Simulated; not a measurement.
# Cr4Cl8, PBE: a self-consistent calculation at fixed positions

Program: an electronic-structure code (development build), plane waves with its own PAW datasets. The cell is a slab in vacuum. It was generated, and needn't be a real material.

## Input

Lengths are in Å, energies in eV and positions fractional. Keys for the starting density, mixing and convergence are left out.

```yaml
crystal:
  lattice:
    - [6.639335, 0.0, 0.0]
    - [-0.068767, 6.141747, 0.0]
    - [0.0, 0.0, 22.50493868]
  atoms:
    - { symbol: Cr, position: [0.965049, 0.003361, 0.38621279], spin: 3.0 }
    - { symbol: Cr, position: [0.989549, 0.062167, 0.5466573], spin: 3.0 }
    - { symbol: Cr, position: [0.484308, 0.543353, 0.46049117], spin: 3.0 }
    - { symbol: Cr, position: [0.447451, 0.560364, 0.62230513], spin: 3.0 }
    - { symbol: Cl, position: [0.368549, 0.306855, 0.37769488] }
    - { symbol: Cl, position: [0.356296, 0.31929, 0.54785937] }
    - { symbol: Cl, position: [0.655646, 0.73135, 0.38707807] }
    - { symbol: Cl, position: [0.619511, 0.774498, 0.55467917] }
    - { symbol: Cl, position: [0.870388, 0.245056, 0.47213039] }
    - { symbol: Cl, position: [0.84727, 0.288543, 0.62003287] }
    - { symbol: Cl, position: [0.147347, 0.791249, 0.46519088] }
    - { symbol: Cl, position: [0.099926, 0.825282, 0.61852953] }
kpoints:
  mp_grid: { grid: [3, 3, 1], shift: [0.5, 0.0, 0.0] }
magnetization:
  spin_polarized: true
scf:
  occupations: { method: fermi_dirac }
hamiltonian:
  pseudopotentials: { kind: paw }
  xc: pbe
efield:
  axis: 3
  dipole_correction: true
basis:
  ecutwfc: 420
```

## Result

- Free energy: -22153.7935 eV per cell, -1846.1495 eV per atom (its zero depends on the PAW datasets)
- Energy extrapolated to zero smearing: -22153.6663 eV per cell
- Valence electrons: 112
- k-points at the start of the run: 5
- Spin: collinear
- Total spin moment of the cell: about 16.0 μB

Electrons near each atom are the smooth valence density's integral over a sphere (radii in Å: Cr 1.40, Cl 1.28). The spheres may overlap, only waves up to 11 Å⁻¹ are summed, and the values aren't ionic charges. The spin moments are the program's own, from other spheres that don't overlap.

| Atom | Electrons | Spin moment, μB |
|---|---|---|
| Cr 1 | 12.69 | 3.79 |
| Cr 2 | 13.15 | 2.97 |
| Cr 3 | 12.84 | 3.25 |
| Cr 4 | 12.88 | 3.49 |
| Cl 5 | 6.15 | -0.04 |
| Cl 6 | 6.24 | -0.02 |
| Cl 7 | 6.22 | -0.01 |
| Cl 8 | 6.21 | -0.03 |
| Cl 9 | 6.30 | 0.00 |
| Cl 10 | 6.18 | -0.01 |
| Cl 11 | 6.19 | -0.02 |
| Cl 12 | 6.22 | -0.01 |

Long-wave Fourier components of the smooth valence density, as the integral over the cell of the density times exp(-iG·r), in electrons:

| h k l | d, Å | Re | Im |
|---|---|---|---|
| 0 0 1 | 22.505 | -94.2 | 2.93 |
| 0 0 2 | 11.252 | 50.7 | -4.13 |
| 0 0 3 | 7.502 | -4.18 | 3.13 |
| 1 0 0 | 6.639 | 0.97 | -0.80 |
| 1 0 1 | 6.368 | 1.67 | -1.73 |
| 1 0 -1 | 6.368 | -3.94 | 3.10 |
| 0 1 0 | 6.142 | -0.98 | 3.01 |
| 0 1 1 | 5.925 | -0.50 | -9.59 |
| 0 1 -1 | 5.925 | 1.41 | 5.44 |
| 1 0 2 | 5.718 | -2.69 | 2.25 |
| 1 0 -2 | 5.718 | 5.43 | -3.27 |
| 0 0 4 | 5.626 | -24.0 | -0.94 |
| 0 1 2 | 5.391 | 0.68 | 8.45 |
| 0 1 -2 | 5.391 | 0.38 | -9.06 |

This state isn't known to be the ground state.
